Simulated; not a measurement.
# ZnF6SnRh5Sr, r2SCAN: a self-consistent calculation at fixed positions

Program: an electronic-structure code (development build), plane waves with its own PAW datasets. The cell is a stack of two films. It was generated, and needn't be a real material.

## Input

Lengths are in Å, energies in eV and positions fractional. Keys for the starting density, mixing and convergence are left out.

```yaml
crystal:
  lattice:
    - [5.268074, 0.015658, -0.032592]
    - [-2.647596, -4.477461, 0.075651]
    - [-0.056858, -0.119563, 9.086597]
  atoms:
    - { symbol: Zn, position: [0.307858, 0.367968, 0.200004] }
    - { symbol: F, position: [0.728257, 0.371125, 0.049608] }
    - { symbol: F, position: [0.913481, 0.996998, 0.072361] }
    - { symbol: F, position: [0.299781, 0.757313, 0.072938] }
    - { symbol: F, position: [0.923111, 0.345472, 0.319547] }
    - { symbol: F, position: [0.743585, 0.791526, 0.319543] }
    - { symbol: F, position: [0.339918, 0.965289, 0.314685] }
    - { symbol: Sn, position: [0.997192, 0.700446, 0.425343] }
    - { symbol: Rh, position: [0.893355, 0.20409, 0.869779] }
    - { symbol: Rh, position: [0.50963, 0.49136, 0.890308] }
    - { symbol: Sr, position: [0.179065, 0.838818, 0.867936] }
    - { symbol: Rh, position: [0.215358, 0.375065, 0.671071] }
    - { symbol: Rh, position: [0.708328, 0.379463, 0.644657] }
    - { symbol: Rh, position: [0.684952, 0.828068, 0.646391] }
kpoints:
  mp_grid: { grid: [4, 4, 2], shift: [0.5, 0.0, 0.0] }
magnetization:
  spin_polarized: false
scf:
  occupations: { method: fermi_dirac, width: 0.0395 }
  lower_state_search: "off"
hamiltonian:
  pseudopotentials: { kind: paw }
  xc: r2scan
basis:
  ecutwfc: 500
```

## Result

- Free energy: -49850.6744 eV per cell, -3560.7625 eV per atom (its zero depends on the PAW datasets)
- Energy extrapolated to zero smearing: -49850.6537 eV per cell
- Valence electrons: 163
- k-points at the start of the run: 16
- Spin: not polarised

Electrons near each atom are the smooth valence density's integral over a sphere (radii in Å: Zn 1.40, F 0.96, Sn 1.40, Rh 1.40, Sr 1.40). The spheres may overlap, only waves up to 11 Å⁻¹ are summed, and the values aren't ionic charges.

| Atom | Electrons |
|---|---|
| Zn 1 | 10.55 |
| F 2 | 6.68 |
| F 3 | 6.67 |
| F 4 | 6.73 |
| F 5 | 6.73 |
| F 6 | 6.76 |
| F 7 | 6.74 |
| Sn 8 | 12.86 |
| Rh 9 | 16.37 |
| Rh 10 | 16.31 |
| Sr 11 | 8.36 |
| Rh 12 | 16.58 |
| Rh 13 | 16.47 |
| Rh 14 | 16.37 |

Long-wave Fourier components of the smooth valence density, as its integral over the cell times exp(-iG·r), in electrons:

| h k l | d, Å | Re | Im |
|---|---|---|---|
| 0 0 1 | 9.084 | 4.48 | 24.8 |
| 1 -1 0 | 4.550 | 11.6 | 9.44 |
| 0 0 2 | 4.542 | -14.9 | -1.11 |
| 1 0 0 | 4.527 | 5.56 | 14.1 |
| 0 1 0 | 4.468 | -22.5 | -8.06 |
| 1 -1 -1 | 4.108 | 15.3 | 0.12 |
| 1 0 1 | 4.056 | -20.5 | -15.3 |
| 0 1 1 | 4.052 | 14.8 | -24.4 |
| 1 0 -1 | 4.047 | 8.68 | -0.78 |
| 1 -1 1 | 4.029 | -10.0 | 16.2 |
| 0 1 -1 | 3.968 | -10.4 | -0.68 |
| 1 -1 -2 | 3.254 | -20.6 | -5.17 |
| 0 1 2 | 3.228 | -3.60 | 18.7 |
| 1 0 2 | 3.211 | 7.27 | 21.1 |

This state isn't known to be the ground state.
